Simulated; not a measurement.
# S4Au2Y2, PBE: a self-consistent calculation at fixed positions

Program: an electronic-structure code (development build), plane waves with its own PAW datasets. The cell is a known structure type with other elements put in, then strained and with its atoms displaced. It was generated, and needn't be a real material.

## Input

Lengths are in Å, energies in eV and positions fractional. Keys for the starting density, mixing and convergence are left out.

```yaml
crystal:
  lattice:
    - [1.71743, 2.949411, 0.003479]
    - [-1.693401, 2.935538, 0.002135]
    - [0.006275, 0.015134, 15.570617]
  atoms:
    - { symbol: S, position: [0.998916, 0.991095, 0.159075] }
    - { symbol: S, position: [0.001614, 0.961036, 0.652673] }
    - { symbol: S, position: [0.997343, 0.994392, 0.336118] }
    - { symbol: S, position: [0.001891, 0.004063, 0.841835] }
    - { symbol: Au, position: [0.987071, 7.5e-05, 0.491357] }
    - { symbol: Au, position: [0.023546, 0.015815, 0.997544] }
    - { symbol: "Y", position: [0.327041, 0.291044, 0.245544] }
    - { symbol: "Y", position: [0.661619, 0.66475, 0.740391] }
kpoints:
  mp_grid: { grid: [6, 6, 2], shift: [0.0, 0.5, 0.0] }
magnetization:
  spin_polarized: false
scf:
  occupations: { method: gaussian, width: 0.2936 }
  lower_state_search: "off"
hamiltonian:
  pseudopotentials: { kind: paw }
  xc: pbe
basis:
  ecutwfc: 420
```

## Result

- Free energy: -37607.7414 eV per cell, -4700.9677 eV per atom (its zero depends on the PAW datasets)
- Energy extrapolated to zero smearing: -37607.7217 eV per cell
- Valence electrons: 84
- k-points at the start of the run: 36
- Spin: not polarised

Electrons near each atom are the smooth valence density's integral over a sphere (radii in Å: S 1.32, Au 1.40, Y 1.40). The spheres may overlap, only waves up to 11 Å⁻¹ are summed, and the values aren't ionic charges.

| Atom | Electrons |
|---|---|
| S 1 | 5.77 |
| S 2 | 5.75 |
| S 3 | 5.75 |
| S 4 | 5.59 |
| Au 5 | 17.69 |
| Au 6 | 17.67 |
| Y 7 | 9.80 |
| Y 8 | 9.62 |

Long-wave Fourier components of the smooth valence density, as its integral over the cell times exp(-iG·r), in electrons:

| h k l | d, Å | Re | Im |
|---|---|---|---|
| 0 0 1 | 15.571 | -0.33 | -0.98 |
| 0 0 2 | 7.785 | 7.16 | 0.50 |
| 0 0 3 | 5.190 | 0.90 | -0.68 |
| 0 0 4 | 3.893 | 31.4 | 5.67 |
| 0 0 5 | 3.114 | -0.38 | -2.88 |
| 1 0 0 | 2.961 | 28.1 | -0.95 |
| 1 1 0 | 2.942 | 26.5 | -2.19 |
| 0 1 0 | 2.941 | 29.1 | -0.91 |
| 1 0 1 | 2.910 | -8.81 | -3.85 |
| 1 0 -1 | 2.908 | 8.82 | -2.12 |
| 1 1 1 | 2.892 | 7.73 | -2.86 |
| 1 1 -1 | 2.890 | -8.17 | -4.47 |
| 0 1 1 | 2.890 | -9.56 | -3.78 |
| 0 1 -1 | 2.889 | 9.74 | 0.05 |

This state isn't known to be the ground state.
